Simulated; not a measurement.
# CH4, BLYP: a self-consistent calculation at fixed positions

Program: an electronic-structure code (development build), plane waves with its own PAW datasets. The system is an isolated atom, molecule or cluster in a periodic box.

## Input

Lengths are in Å, energies in eV and positions fractional. Keys for the starting density, mixing and convergence are left out.

```yaml
crystal:
  lattice:
    - [9.360034, 0.0, 0.0]
    - [0.0, 9.515531, 0.0]
    - [0.0, 0.0, 9.363433]
  atoms:
    - { symbol: C, position: [0.526776507, 0.516269577, 0.475374568] }
    - { symbol: H, position: [0.543262905, 0.406853866, 0.426174307] }
    - { symbol: H, position: [0.586387141, 0.593146134, 0.413462731] }
    - { symbol: H, position: [0.572631709, 0.512187737, 0.586537269] }
    - { symbol: H, position: [0.413612859, 0.552608361, 0.481269674] }
kpoints:
  mp_grid: { grid: [1, 1, 1], shift: [0.0, 0.0, 0.0] }
magnetization:
  spin_polarized: true
scf:
  occupations: { method: fermi_dirac }
hamiltonian:
  pseudopotentials: { kind: paw }
  xc: blyp
total_charge: 1
basis:
  ecutwfc: 420
```

## Result

- Free energy: -305.4739 eV per cell, -61.0948 eV per atom (its zero depends on the PAW datasets)
- Energy extrapolated to zero smearing: -305.4520 eV per cell
- Valence electrons: 7
- k-points at the start of the run: 1
- Spin: collinear
- Total spin moment of the cell: about 1.0 μB

Electrons near each atom are the smooth valence density's integral over a sphere (radii in Å: C 1.06, H 0.66). The spheres may overlap, only waves up to 11 Å⁻¹ are summed, and the values aren't ionic charges. The spin moments are the program's own, from other spheres that don't overlap.

| Atom | Electrons | Spin moment, μB |
|---|---|---|
| C 1 | 4.27 | 0.12 |
| H 2 | 0.70 | 0.09 |
| H 3 | 0.81 | 0.05 |
| H 4 | 0.71 | 0.10 |
| H 5 | 0.77 | 0.05 |

Long-wave Fourier components of the smooth valence density, as its integral over the cell times exp(-iG·r), in electrons:

| h k l | d, Å | Re | Im |
|---|---|---|---|
| 0 1 0 | 9.515 | -6.40 | 0.70 |
| 0 0 1 | 9.363 | -6.36 | -1.00 |
| 1 0 0 | 9.360 | -6.34 | 1.14 |
| 0 1 1 | 6.674 | 5.95 | 0.21 |
| 0 1 -1 | 6.674 | 5.71 | -1.49 |
| 1 1 0 | 6.673 | 5.76 | -1.63 |
| 1 -1 0 | 6.673 | 5.85 | -0.42 |
| 1 0 1 | 6.620 | 5.96 | -0.07 |
| 1 0 -1 | 6.620 | 5.57 | -1.88 |
| 1 1 1 | 5.434 | -5.52 | 0.70 |
| 1 1 -1 | 5.434 | -5.02 | 2.16 |
| 1 -1 1 | 5.434 | -5.37 | -0.48 |
| 1 -1 -1 | 5.434 | -5.26 | 1.15 |
| 0 2 0 | 4.758 | 4.89 | -1.19 |

This state isn't known to be the ground state.
